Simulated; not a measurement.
# GaCl2, a composed functional: a self-consistent calculation at fixed positions

Program: an electronic-structure code (development build), plane waves with its own PAW datasets. The system is an isolated atom, molecule or cluster in a periodic box.

## Input

Lengths are in Å, energies in eV and positions fractional. Keys for the starting density, mixing and convergence are left out.

```yaml
crystal:
  lattice:
    - [12.785569, 0.0, 0.0]
    - [0.0, 12.785569, 0.0]
    - [0.0, 0.0, 12.785569]
  atoms:
    - { symbol: Ga, position: [0.5, 0.5, 0.5] }
    - { symbol: Cl, position: [0.640185173, 0.5, 0.597250733] }
    - { symbol: Cl, position: [0.359814827, 0.5, 0.597250733] }
kpoints:
  mp_grid: { grid: [1, 1, 1], shift: [0.0, 0.0, 0.0] }
magnetization:
  spin_polarized: false
scf:
  occupations: { method: gaussian, width: 0.1297 }
  lower_state_search: "off"
hamiltonian:
  pseudopotentials: { kind: paw }
  xc: { exchange: { b88: 0.49, pbe: 0.51 }, correlation: lda }
total_charge: 1
basis:
  ecutwfc: 420
```

## Result

- Free energy: -6015.7787 eV per cell, -2005.2596 eV per atom (its zero depends on the PAW datasets)
- Energy extrapolated to zero smearing: -6015.7787 eV per cell
- Valence electrons: 26
- k-points at the start of the run: 1
- Spin: not polarised

Electrons near each atom are the smooth valence density's integral over a sphere (radii in Å: Ga 1.40, Cl 1.28). The spheres may overlap, only waves up to 11 Å⁻¹ are summed, and the values aren't ionic charges.

| Atom | Electrons |
|---|---|
| Ga 1 | 11.74 |
| Cl 2 | 6.05 |
| Cl 3 | 6.05 |

Long-wave Fourier components of the smooth valence density, as its integral over the cell times exp(-iG·r), in electrons:

| h k l | d, Å | Re | Im |
|---|---|---|---|
| 0 0 1 | 12.786 | -22.9 | 7.72 |
| 0 1 0 | 12.786 | -25.2 | 0.00 |
| 1 0 0 | 12.786 | -20.4 | 0.00 |
| 0 1 1 | 9.041 | 22.2 | -7.40 |
| 0 1 -1 | 9.041 | 22.2 | 7.40 |
| 1 0 1 | 9.041 | 18.4 | -4.85 |
| 1 0 -1 | 9.041 | 18.4 | 4.85 |
| 1 1 0 | 9.041 | 19.9 | 0.00 |
| 1 -1 0 | 9.041 | 19.9 | 0.00 |
| 1 1 1 | 7.382 | -17.9 | 4.65 |
| 1 1 -1 | 7.382 | -17.9 | -4.65 |
| 1 -1 1 | 7.382 | -17.9 | 4.65 |
| 1 -1 -1 | 7.382 | -17.9 | -4.65 |
| 0 0 2 | 6.393 | 15.5 | -11.3 |

This state isn't known to be the ground state.
